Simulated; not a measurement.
# Na4PtH4, PBE: a self-consistent calculation at fixed positions

Program: an electronic-structure code (development build), plane waves with its own PAW datasets. The system is an isolated atom, molecule or cluster in a periodic box.

## Input

Lengths are in Å, energies in eV and positions fractional. Keys for the starting density, mixing and convergence are left out.

```yaml
crystal:
  lattice:
    - [18.343061, 0.0, 0.0]
    - [0.0, 18.343061, 0.0]
    - [0.0, 0.0, 18.343061]
  atoms:
    - { symbol: Na, position: [0.5, 0.5, 0.5] }
    - { symbol: Na, position: [0.5, 0.5, 0.685356197] }
    - { symbol: Pt, position: [0.356348947, 0.5, 0.407321901] }
    - { symbol: H, position: [0.417831598, 0.438517349, 0.407321901] }
    - { symbol: H, position: [0.417831598, 0.561482651, 0.407321901] }
    - { symbol: H, position: [0.294866296, 0.561482651, 0.407321901] }
    - { symbol: H, position: [0.294866296, 0.438517349, 0.407321901] }
    - { symbol: Na, position: [0.5, 0.5, 0.314643803] }
    - { symbol: Na, position: [0.356348947, 0.356348947, 0.5] }
kpoints:
  mp_grid: { grid: [1, 1, 1], shift: [0.0, 0.0, 0.0] }
magnetization:
  spin_polarized: false
scf:
  occupations: { method: gaussian, width: 0.0273 }
  lower_state_search: "off"
hamiltonian:
  pseudopotentials: { kind: paw }
  xc: pbe
basis:
  ecutwfc: 420
```

## Result

- Free energy: -18529.9253 eV per cell, -2058.8806 eV per atom (its zero depends on the PAW datasets)
- Energy extrapolated to zero smearing: -18529.9253 eV per cell
- Valence electrons: 58
- k-points at the start of the run: 1
- Spin: not polarised

Electrons near each atom are the smooth valence density's integral over a sphere (radii in Å: Na 1.40, Pt 1.40, H 0.66). The spheres may overlap, only waves up to 11 Å⁻¹ are summed, and the values aren't ionic charges.

| Atom | Electrons |
|---|---|
| Na 1 | 8.20 |
| Na 2 | 8.19 |
| Pt 3 | 17.44 |
| H 4 | 0.73 |
| H 5 | 0.72 |
| H 6 | 0.71 |
| H 7 | 0.72 |
| Na 8 | 8.12 |
| Na 9 | 8.13 |

Long-wave Fourier components of the smooth valence density, as its integral over the cell times exp(-iG·r), in electrons:

| h k l | d, Å | Re | Im |
|---|---|---|---|
| 0 0 1 | 18.343 | -43.2 | -11.9 |
| 0 1 0 | 18.343 | -53.7 | -6.74 |
| 1 0 0 | 18.343 | -45.2 | -24.1 |
| 0 1 1 | 12.970 | 39.2 | 18.2 |
| 0 1 -1 | 12.970 | 39.1 | -4.93 |
| 1 0 1 | 12.970 | 22.6 | 27.9 |
| 1 0 -1 | 12.970 | 41.7 | 14.0 |
| 1 1 0 | 12.970 | 37.3 | 25.3 |
| 1 -1 0 | 12.970 | 47.6 | 16.9 |
| 1 1 1 | 10.590 | -15.3 | -28.9 |
| 1 1 -1 | 10.590 | -33.8 | -15.3 |
| 1 -1 1 | 10.590 | -25.4 | -20.7 |
| 1 -1 -1 | 10.590 | -44.0 | -7.07 |
| 0 0 2 | 9.171 | 13.9 | 19.4 |

This state isn't known to be the ground state.
